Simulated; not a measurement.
# Hf2Br8, PBEsol: a self-consistent calculation at fixed positions

Program: an electronic-structure code (development build), plane waves with its own PAW datasets. The cell is a known structure type with other elements put in, at an estimated volume, with no exact symmetry. It was generated, and needn't be a real material.

## Input

Lengths are in Å, energies in eV and positions fractional. Keys for the starting density, mixing and convergence are left out.

```yaml
crystal:
  lattice:
    - [6.65058303, 0.02619523, -0.05585326]
    - [0.03054201, 7.80207981, -0.02161931]
    - [-2.17886992, -0.02555324, 6.38097127]
  atoms:
    - { symbol: Hf, position: [0.470465, 0.341539, 0.238938], spin: 0.1 }
    - { symbol: Hf, position: [0.521511, 0.692306, 0.748531], spin: 0.1 }
    - { symbol: Br, position: [0.228599, 0.581641, 0.992004], spin: 0.1 }
    - { symbol: Br, position: [0.725651, 0.624453, 0.498638], spin: 0.1 }
    - { symbol: Br, position: [0.718494, 0.422785, 0.984068], spin: 0.1 }
    - { symbol: Br, position: [0.270746, 0.382106, 0.515935], spin: 0.1 }
    - { symbol: Br, position: [0.224851, 0.132141, 0.051795], spin: 0.1 }
    - { symbol: Br, position: [0.780865, 0.116554, 0.499944], spin: 0.1 }
    - { symbol: Br, position: [0.780915, 0.844193, 0.978647], spin: 0.1 }
    - { symbol: Br, position: [0.22894, 0.852573, 0.505683], spin: 0.1 }
kpoints:
  mp_grid: { grid: [3, 3, 3], shift: [0.5, 0.0, 0.0] }
magnetization:
  spin_polarized: true
scf:
  occupations: { method: fermi_dirac, width: 0.0282 }
hamiltonian:
  pseudopotentials: { kind: paw }
  xc: pbesol
basis:
  ecutwfc: 420
total_charge: -1.0
```

## Result

- Free energy: -53093.6464 eV per cell, -5309.3646 eV per atom (its zero depends on the PAW datasets)
- Energy extrapolated to zero smearing: -53093.6398 eV per cell
- Valence electrons: 109
- k-points at the start of the run: 14
- Spin: collinear
- Total spin moment of the cell: about 1.0 μB

Electrons near each atom are the smooth valence density's integral over a sphere (radii in Å: Hf 1.40, Br 1.40). The spheres may overlap, only waves up to 11 Å⁻¹ are summed, and the values aren't ionic charges. The spin moments are the program's own, from other spheres that don't overlap.

| Atom | Electrons | Spin moment, μB |
|---|---|---|
| Hf 1 | 23.96 | 0.26 |
| Hf 2 | 24.24 | 0.15 |
| Br 3 | 6.11 | -0.01 |
| Br 4 | 6.15 | 0.00 |
| Br 5 | 6.13 | -0.01 |
| Br 6 | 6.11 | 0.01 |
| Br 7 | 6.21 | -0.01 |
| Br 8 | 6.05 | 0.00 |
| Br 9 | 6.33 | 0.00 |
| Br 10 | 6.17 | 0.00 |

Long-wave Fourier components of the smooth valence density, as its integral over the cell times exp(-iG·r), in electrons:

| h k l | d, Å | Re | Im |
|---|---|---|---|
| 0 1 0 | 7.802 | -25.4 | 3.89 |
| 0 0 1 | 6.362 | 0.83 | 0.60 |
| 1 0 0 | 6.276 | -43.8 | -1.32 |
| 1 0 -1 | 5.463 | 9.01 | 0.29 |
| 0 1 -1 | 4.944 | 36.7 | -3.95 |
| 0 1 1 | 4.918 | -43.1 | 0.98 |
| 1 1 0 | 4.904 | 14.0 | 0.00 |
| 1 -1 0 | 4.877 | 31.2 | 2.96 |
| 1 1 -1 | 4.495 | -41.6 | 3.90 |
| 1 -1 -1 | 4.455 | 37.9 | 1.45 |
| 0 2 0 | 3.901 | -20.9 | 4.31 |
| 1 0 1 | 3.873 | -8.14 | -0.62 |
| 1 1 1 | 3.469 | 31.8 | -0.90 |
| 1 -1 1 | 3.469 | -28.1 | -7.45 |

This state isn't known to be the ground state.
